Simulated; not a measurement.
# Nb2O6Li2, r2SCAN: a self-consistent calculation at fixed positions

Program: an electronic-structure code (development build), plane waves with its own PAW datasets. The cell matches entry 2300665 of the Crystallography Open Database, at 1.026 times its volume per atom.

## Input

Lengths are in Å, energies in eV and positions fractional. Keys for the starting density, mixing and convergence are left out.

```yaml
crystal:
  lattice:
    - [2.59756618, 1.49970424, 4.66480622]
    - [-2.59756618, 1.49970424, 4.66480622]
    - [0.0, -2.99940848, 4.66480622]
  atoms:
    - { symbol: Nb, position: [6.0e-05, 6.0e-05, 6.0e-05] }
    - { symbol: Nb, position: [0.50006, 0.50006, 0.50006] }
    - { symbol: O, position: [0.11165, 0.35879, 0.72087] }
    - { symbol: O, position: [0.72087, 0.11165, 0.35879] }
    - { symbol: O, position: [0.35879, 0.72087, 0.11165] }
    - { symbol: O, position: [0.22087, 0.85879, 0.61165] }
    - { symbol: O, position: [0.85879, 0.61165, 0.22087] }
    - { symbol: O, position: [0.61165, 0.22087, 0.85879] }
    - { symbol: Li, position: [0.2803, 0.2803, 0.2803] }
    - { symbol: Li, position: [0.7803, 0.7803, 0.7803] }
kpoints:
  mp_grid: { grid: [4, 4, 4], shift: [0.5, 0.5, 0.5] }
magnetization:
  spin_polarized: false
scf:
  occupations: { method: fermi_dirac }
  lower_state_search: "off"
hamiltonian:
  pseudopotentials: { kind: paw }
  xc: r2scan
basis:
  ecutwfc: 500
```

## Result

- Free energy: -12961.3477 eV per cell, -1296.1348 eV per atom (its zero depends on the PAW datasets)
- Energy extrapolated to zero smearing: -12961.3477 eV per cell
- Valence electrons: 68
- k-points at the start of the run: 10
- Spin: not polarised

Electrons near each atom are the smooth valence density's integral over a sphere (radii in Å: Nb 1.40, O 0.95, Li 1.40). The spheres may overlap, only waves up to 11 Å⁻¹ are summed, and the values aren't ionic charges.

| Atom | Electrons |
|---|---|
| Nb 1 | 11.96 |
| Nb 2 | 11.96 |
| O 3 | 5.79 |
| O 4 | 5.79 |
| O 5 | 5.79 |
| O 6 | 5.79 |
| O 7 | 5.79 |
| O 8 | 5.79 |
| Li 9 | 3.13 |
| Li 10 | 3.13 |

Long-wave Fourier components of the smooth valence density, as its integral over the cell times exp(-iG·r), in electrons:

| h k l | d, Å | Re | Im |
|---|---|---|---|
| 0 1 1 | 3.784 | 16.3 | 3.56 |
| 1 0 1 | 3.784 | 16.3 | 3.56 |
| 1 1 0 | 3.784 | 16.3 | 3.56 |
| 1 1 2 | 2.762 | 10.9 | -3.54 |
| 1 2 1 | 2.762 | 10.9 | -3.54 |
| 2 1 1 | 2.762 | 10.9 | -3.54 |
| 0 1 -1 | 2.598 | 3.11 | 0.00 |
| 1 0 -1 | 2.598 | 3.11 | 0.00 |
| 1 -1 0 | 2.598 | 3.11 | 0.00 |
| 2 2 2 | 2.332 | -8.00 | -12.0 |
| 0 1 2 | 2.269 | 16.0 | 6.22 |
| 1 0 2 | 2.269 | -16.0 | -6.22 |
| 0 2 1 | 2.269 | -16.0 | -6.22 |
| 2 0 1 | 2.269 | 16.0 | 6.22 |

This state isn't known to be the ground state.
